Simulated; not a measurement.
# HgAs2O6, PBE: a self-consistent calculation at fixed positions

Program: an electronic-structure code (development build), plane waves with its own PAW datasets. The cell matches entry 8101392 of the Crystallography Open Database, at 1.003 times its volume per atom.

## Input

Lengths are in Å, energies in eV and positions fractional. Keys for the starting density, mixing and convergence are left out.

```yaml
crystal:
  lattice:
    - [4.855423, 0.0, 0.0]
    - [-2.427712, 4.204923, 0.0]
    - [0.0, 0.0, 4.990669]
  atoms:
    - { symbol: Hg, position: [0.0, 0.0, 0.0] }
    - { symbol: As, position: [0.3333, 0.6667, 0.5] }
    - { symbol: As, position: [0.6667, 0.3333, 0.5] }
    - { symbol: O, position: [0.38, 0.0, 0.2955] }
    - { symbol: O, position: [0.0, 0.38, 0.2955] }
    - { symbol: O, position: [0.62, 0.62, 0.2955] }
    - { symbol: O, position: [0.0, 0.62, 0.7045] }
    - { symbol: O, position: [0.62, 0.0, 0.7045] }
    - { symbol: O, position: [0.38, 0.38, 0.7045] }
kpoints:
  mp_grid: { grid: [4, 4, 4], shift: [0.0, 0.0, 0.0] }
magnetization:
  spin_polarized: false
scf:
  occupations: { method: fermi_dirac }
  lower_state_search: "off"
hamiltonian:
  pseudopotentials: { kind: paw }
  xc: pbe
basis:
  ecutwfc: 420
```

## Result

- Free energy: -26924.1522 eV per cell, -2991.5725 eV per atom (its zero depends on the PAW datasets)
- Energy extrapolated to zero smearing: -26924.1519 eV per cell
- Valence electrons: 86
- k-points at the start of the run: 24
- Spin: not polarised

Electrons near each atom are the smooth valence density's integral over a sphere (radii in Å: Hg 1.40, As 1.40, O 0.95). The spheres may overlap, only waves up to 11 Å⁻¹ are summed, and the values aren't ionic charges.

| Atom | Electrons |
|---|---|
| Hg 1 | 18.39 |
| As 2 | 16.33 |
| As 3 | 16.33 |
| O 4 | 5.79 |
| O 5 | 5.79 |
| O 6 | 5.79 |
| O 7 | 5.79 |
| O 8 | 5.79 |
| O 9 | 5.79 |

Long-wave Fourier components of the smooth valence density, as its integral over the cell times exp(-iG·r), in electrons:

| h k l | d, Å | Re | Im |
|---|---|---|---|
| 0 0 1 | 4.991 | -17.4 | 0.00 |
| 0 1 0 | 4.205 | -0.98 | 0.00 |
| 1 0 0 | 4.205 | -0.98 | 0.00 |
| 1 -1 0 | 4.205 | -0.99 | 0.00 |
| 1 0 1 | 3.216 | 24.5 | 0.00 |
| 1 0 -1 | 3.216 | 24.5 | 0.00 |
| 0 1 1 | 3.216 | 24.5 | 0.00 |
| 0 1 -1 | 3.216 | 24.5 | 0.00 |
| 1 -1 1 | 3.216 | 24.5 | 0.00 |
| 1 -1 -1 | 3.216 | 24.5 | 0.00 |
| 0 0 2 | 2.495 | 8.42 | 0.00 |
| 1 1 0 | 2.428 | 16.5 | 0.00 |
| 1 -2 0 | 2.428 | 16.5 | 0.00 |
| 2 -1 0 | 2.428 | 16.5 | 0.00 |

This state isn't known to be the ground state.
